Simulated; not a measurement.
# YSnCa3, a composed functional: a self-consistent calculation at fixed positions

Program: an electronic-structure code (development build), plane waves with its own PAW datasets. The cell is a known structure type with other elements put in, then strained and with its atoms displaced. It was generated, and needn't be a real material.

## Input

Lengths are in Å, energies in eV and positions fractional. Keys for the starting density, mixing and convergence are left out.

```yaml
crystal:
  lattice:
    - [5.137186, -0.028364, 0.061531]
    - [-0.028364, 5.21929, 0.028162]
    - [0.061531, 0.028162, 5.184141]
  atoms:
    - { symbol: "Y", position: [0.001666, 0.999917, 0.999375] }
    - { symbol: Sn, position: [0.461286, 0.531653, 0.461927] }
    - { symbol: Ca, position: [0.97425, 0.535642, 0.505874] }
    - { symbol: Ca, position: [0.536386, 0.037329, 0.49478] }
    - { symbol: Ca, position: [0.537309, 0.490221, 0.969135] }
kpoints:
  mp_grid: { grid: [4, 4, 4], shift: [0.0, 0.5, 0.0] }
magnetization:
  spin_polarized: false
scf:
  occupations: { method: fermi_dirac }
  lower_state_search: "off"
hamiltonian:
  pseudopotentials: { kind: paw }
  xc: { exchange: { rpw86: 0.3, rpbe: 0.7 }, correlation: lyp }
basis:
  ecutwfc: 420
```

## Result

- Free energy: -15380.2932 eV per cell, -3076.0586 eV per atom (its zero depends on the PAW datasets)
- Energy extrapolated to zero smearing: -15380.1974 eV per cell
- Valence electrons: 55
- k-points at the start of the run: 32
- Spin: not polarised

Electrons near each atom are the smooth valence density's integral over a sphere (radii in Å: Y 1.40, Sn 1.40, Ca 1.40). The spheres may overlap, only waves up to 11 Å⁻¹ are summed, and the values aren't ionic charges.

| Atom | Electrons |
|---|---|
| Y 1 | 8.82 |
| Sn 2 | 12.91 |
| Ca 3 | 8.80 |
| Ca 4 | 8.74 |
| Ca 5 | 8.75 |

Long-wave Fourier components of the smooth valence density, as its integral over the cell times exp(-iG·r), in electrons:

| h k l | d, Å | Re | Im |
|---|---|---|---|
| 0 1 0 | 5.219 | -11.1 | 1.72 |
| 0 0 1 | 5.183 | -11.1 | -1.15 |
| 1 0 0 | 5.136 | -10.6 | 2.03 |
| 0 1 1 | 3.698 | 9.64 | -1.59 |
| 1 0 1 | 3.692 | 8.32 | 2.67 |
| 1 -1 0 | 3.681 | 8.75 | -0.30 |
| 0 1 -1 | 3.657 | 8.70 | -2.76 |
| 1 1 0 | 3.640 | 9.98 | 2.56 |
| 1 0 -1 | 3.605 | 9.80 | -0.30 |
| 1 -1 1 | 3.015 | 15.2 | -3.65 |
| 1 1 1 | 3.014 | 13.6 | -5.11 |
| 1 -1 -1 | 2.988 | 12.7 | -2.19 |
| 1 1 -1 | 2.945 | 12.6 | -3.25 |
| 0 2 0 | 2.609 | 25.0 | -6.54 |

This state isn't known to be the ground state.
